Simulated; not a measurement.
# Hg2Eu2Au2, a composed functional: a self-consistent calculation at fixed positions

Program: an electronic-structure code (development build), plane waves with its own PAW datasets. The cell is a known structure type with other elements put in, then strained and with its atoms displaced. It was generated, and needn't be a real material.

## Input

Lengths are in Å, energies in eV and positions fractional. Keys for the starting density, mixing and convergence are left out.

```yaml
crystal:
  lattice:
    - [2.332629, 4.0286, 0.024087]
    - [-2.332395, 4.028465, 0.016294]
    - [0.013575, 0.040612, 8.047524]
  atoms:
    - { symbol: Hg, position: [0.314193, 0.38449, 0.275142] }
    - { symbol: Hg, position: [0.694444, 0.624243, 0.757389] }
    - { symbol: Eu, position: [0.021939, 0.98424, 0.999349] }
    - { symbol: Eu, position: [0.974032, 0.980196, 0.508854] }
    - { symbol: Au, position: [0.331341, 0.38713, 0.73173] }
    - { symbol: Au, position: [0.678946, 0.709276, 0.265787] }
kpoints:
  mp_grid: { grid: [5, 5, 3], shift: [0.0, 0.0, 0.5] }
magnetization:
  spin_polarized: false
scf:
  occupations: { method: fermi_dirac, width: 0.0137 }
  lower_state_search: "off"
hamiltonian:
  pseudopotentials: { kind: paw }
  xc: { exchange: { b88: 0.7, pbe: 0.3 }, correlation: pbe }
basis:
  ecutwfc: 420
```

## Result

- Free energy: -71603.6628 eV per cell, -11933.9438 eV per atom (its zero depends on the PAW datasets)
- Energy extrapolated to zero smearing: -71603.6424 eV per cell
- Valence electrons: 112
- k-points at the start of the run: 38
- Spin: not polarised

Electrons near each atom are the smooth valence density's integral over a sphere (radii in Å: Hg 1.40, Eu 1.40, Au 1.40). The spheres may overlap, only waves up to 11 Å⁻¹ are summed, and the values aren't ionic charges.

| Atom | Electrons |
|---|---|
| Hg 1 | 18.78 |
| Hg 2 | 18.85 |
| Eu 3 | 14.66 |
| Eu 4 | 14.73 |
| Au 5 | 18.03 |
| Au 6 | 17.94 |

Long-wave Fourier components of the smooth valence density, as its integral over the cell times exp(-iG·r), in electrons:

| h k l | d, Å | Re | Im |
|---|---|---|---|
| 0 0 1 | 8.047 | -5.85 | 1.10 |
| 1 0 0 | 4.037 | -0.82 | 1.05 |
| 0 1 0 | 4.037 | -13.0 | 7.89 |
| 1 1 0 | 4.028 | -1.63 | 8.42 |
| 0 0 2 | 4.024 | -34.0 | 4.48 |
| 1 0 1 | 3.620 | -0.61 | 0.06 |
| 1 1 1 | 3.617 | 6.56 | -0.22 |
| 0 1 1 | 3.611 | 5.02 | -4.31 |
| 0 1 -1 | 3.605 | 0.51 | 7.10 |
| 1 0 -1 | 3.597 | 4.69 | -1.05 |
| 1 1 -1 | 3.588 | -2.13 | -13.7 |
| 1 0 2 | 2.861 | 35.1 | -3.39 |
| 1 1 2 | 2.861 | 38.8 | -5.08 |
| 0 1 2 | 2.853 | 44.1 | -5.44 |

A later search on this cell and these settings reached a state 2.6 meV per atom lower, so the state above isn't the ground state.
